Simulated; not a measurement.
# Tl3Pd9, PBE: a self-consistent calculation at fixed positions

Program: an electronic-structure code (development build), plane waves with its own PAW datasets. The cell is a slab in vacuum. It was generated, and needn't be a real material.

## Input

Lengths are in Å, energies in eV and positions fractional. Keys for the starting density, mixing and convergence are left out.

```yaml
crystal:
  lattice:
    - [4.73503, 0.0, 0.0]
    - [1.860711, -3.740854, 0.0]
    - [0.0, 0.0, 22.879346]
  atoms:
    - { symbol: Tl, position: [0.426173, 0.753462, 0.133538] }
    - { symbol: Tl, position: [0.968123, 0.486959, 0.293977] }
    - { symbol: Tl, position: [0.433073, 0.244553, 0.451192] }
    - { symbol: Pd, position: [0.836091, 0.134037, 0.104065] }
    - { symbol: Pd, position: [0.304242, 0.865757, 0.249378] }
    - { symbol: Pd, position: [0.816576, 0.591717, 0.412777] }
    - { symbol: Pd, position: [0.588114, 0.7045, 0.021564] }
    - { symbol: Pd, position: [0.07104, 0.455068, 0.172853] }
    - { symbol: Pd, position: [0.578409, 0.157362, 0.333067] }
    - { symbol: Pd, position: [0.169406, 0.392695, 0.064239] }
    - { symbol: Pd, position: [0.708931, 0.158128, 0.222366] }
    - { symbol: Pd, position: [0.18856, 0.874492, 0.373774] }
kpoints:
  mp_grid: { grid: [4, 5, 1], shift: [0.5, 0.0, 0.0] }
magnetization:
  spin_polarized: false
scf:
  occupations: { method: fermi_dirac }
  lower_state_search: "off"
hamiltonian:
  pseudopotentials: { kind: paw }
  xc: pbe
basis:
  ecutwfc: 420
```

## Result

- Free energy: -97085.9932 eV per cell, -8090.4994 eV per atom (its zero depends on the PAW datasets)
- Energy extrapolated to zero smearing: -97085.8727 eV per cell
- Valence electrons: 201
- k-points at the start of the run: 10
- Spin: not polarised

Electrons near each atom are the smooth valence density's integral over a sphere (radii in Å: Tl 1.40, Pd 1.40). The spheres may overlap, only waves up to 11 Å⁻¹ are summed, and the values aren't ionic charges.

| Atom | Electrons |
|---|---|
| Tl 1 | 11.61 |
| Tl 2 | 11.53 |
| Tl 3 | 11.33 |
| Pd 4 | 17.48 |
| Pd 5 | 17.42 |
| Pd 6 | 17.31 |
| Pd 7 | 17.10 |
| Pd 8 | 17.47 |
| Pd 9 | 17.41 |
| Pd 10 | 17.36 |
| Pd 11 | 17.41 |
| Pd 12 | 17.30 |

Long-wave Fourier components of the smooth valence density, as its integral over the cell times exp(-iG·r), in electrons:

| h k l | d, Å | Re | Im |
|---|---|---|---|
| 0 0 1 | 22.879 | 15.9 | -135 |
| 0 0 2 | 11.440 | -13.1 | -5.21 |
| 0 0 3 | 7.626 | 11.9 | -40.9 |
| 0 0 4 | 5.720 | -13.4 | -5.40 |
| 0 0 5 | 4.576 | 13.4 | -19.3 |
| 1 0 0 | 4.239 | -2.30 | 2.02 |
| 1 0 1 | 4.169 | 2.18 | -4.30 |
| 1 0 -1 | 4.169 | 4.04 | 4.73 |
| 1 0 2 | 3.975 | -11.0 | -6.00 |
| 1 0 -2 | 3.975 | -5.68 | 14.6 |
| 0 0 6 | 3.813 | -15.9 | -15.2 |
| 1 1 0 | 3.755 | -8.77 | -6.49 |
| 0 1 0 | 3.741 | -4.25 | -5.57 |
| 1 0 3 | 3.705 | -10.0 | -4.94 |

This state isn't known to be the ground state.
